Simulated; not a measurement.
# Y2Ni2Ga4, r2SCAN: a self-consistent calculation at fixed positions

Program: an electronic-structure code (development build), plane waves with its own PAW datasets. The cell is a known structure type with other elements put in, at an estimated volume. It was generated, and needn't be a real material.

## Input

Lengths are in Å, energies in eV and positions fractional. Keys for the starting density, mixing and convergence are left out.

```yaml
crystal:
  lattice:
    - [4.124789, 0.0, 0.0]
    - [2.062395, -5.267498, 0.0]
    - [0.0, 0.0, -7.074088]
  atoms:
    - { symbol: "Y", position: [0.4421, 0.1158, 0.25] }
    - { symbol: "Y", position: [0.5579, 0.8842, 0.75] }
    - { symbol: Ni, position: [0.2814, 0.4372, 0.75] }
    - { symbol: Ni, position: [0.7186, 0.5628, 0.25] }
    - { symbol: Ga, position: [0.1608, 0.6784, 0.4432] }
    - { symbol: Ga, position: [0.8392, 0.3216, 0.9432] }
    - { symbol: Ga, position: [0.8392, 0.3216, 0.5568] }
    - { symbol: Ga, position: [0.1608, 0.6784, 0.0568] }
kpoints:
  mp_grid: { grid: [5, 4, 3], shift: [0.0, 0.0, 0.0] }
magnetization:
  spin_polarized: false
scf:
  occupations: { method: tetrahedron }
  lower_state_search: "off"
hamiltonian:
  pseudopotentials: { kind: paw }
  xc: r2scan
basis:
  ecutwfc: 500
```

## Result

- Free energy: -34576.1005 eV per cell, -4322.0126 eV per atom (its zero depends on the PAW datasets)
- Valence electrons: 110
- k-points at the start of the run: 22
- Spin: not polarised

Electrons near each atom are the smooth valence density's integral over a sphere (radii in Å: Y 1.40, Ni 1.38, Ga 1.40). The spheres may overlap, only waves up to 11 Å⁻¹ are summed, and the values aren't ionic charges.

| Atom | Electrons |
|---|---|
| Y 1 | 8.77 |
| Y 2 | 8.77 |
| Ni 3 | 17.78 |
| Ni 4 | 17.78 |
| Ga 5 | 12.09 |
| Ga 6 | 12.09 |
| Ga 7 | 12.09 |
| Ga 8 | 12.09 |

Long-wave Fourier components of the smooth valence density, as its integral over the cell times exp(-iG·r), in electrons:

| h k l | d, Å | Re | Im |
|---|---|---|---|
| 0 1 0 | 5.268 | -37.7 | 0.00 |
| 0 1 1 | 4.225 | 15.8 | 0.00 |
| 0 1 -1 | 4.225 | -15.8 | 0.00 |
| 1 0 0 | 3.841 | 3.51 | 0.00 |
| 1 1 0 | 3.841 | 3.51 | 0.00 |
| 0 0 2 | 3.537 | -11.8 | 0.00 |
| 1 0 1 | 3.375 | 12.7 | 0.00 |
| 1 0 -1 | 3.375 | -12.7 | 0.00 |
| 1 1 1 | 3.375 | -12.7 | 0.00 |
| 1 1 -1 | 3.375 | 12.7 | 0.00 |
| 0 1 2 | 2.937 | 5.68 | 0.00 |
| 0 1 -2 | 2.937 | 5.68 | 0.00 |
| 1 2 0 | 2.674 | -23.6 | 0.00 |
| 1 -1 0 | 2.674 | -23.6 | 0.00 |

This state isn't known to be the ground state.
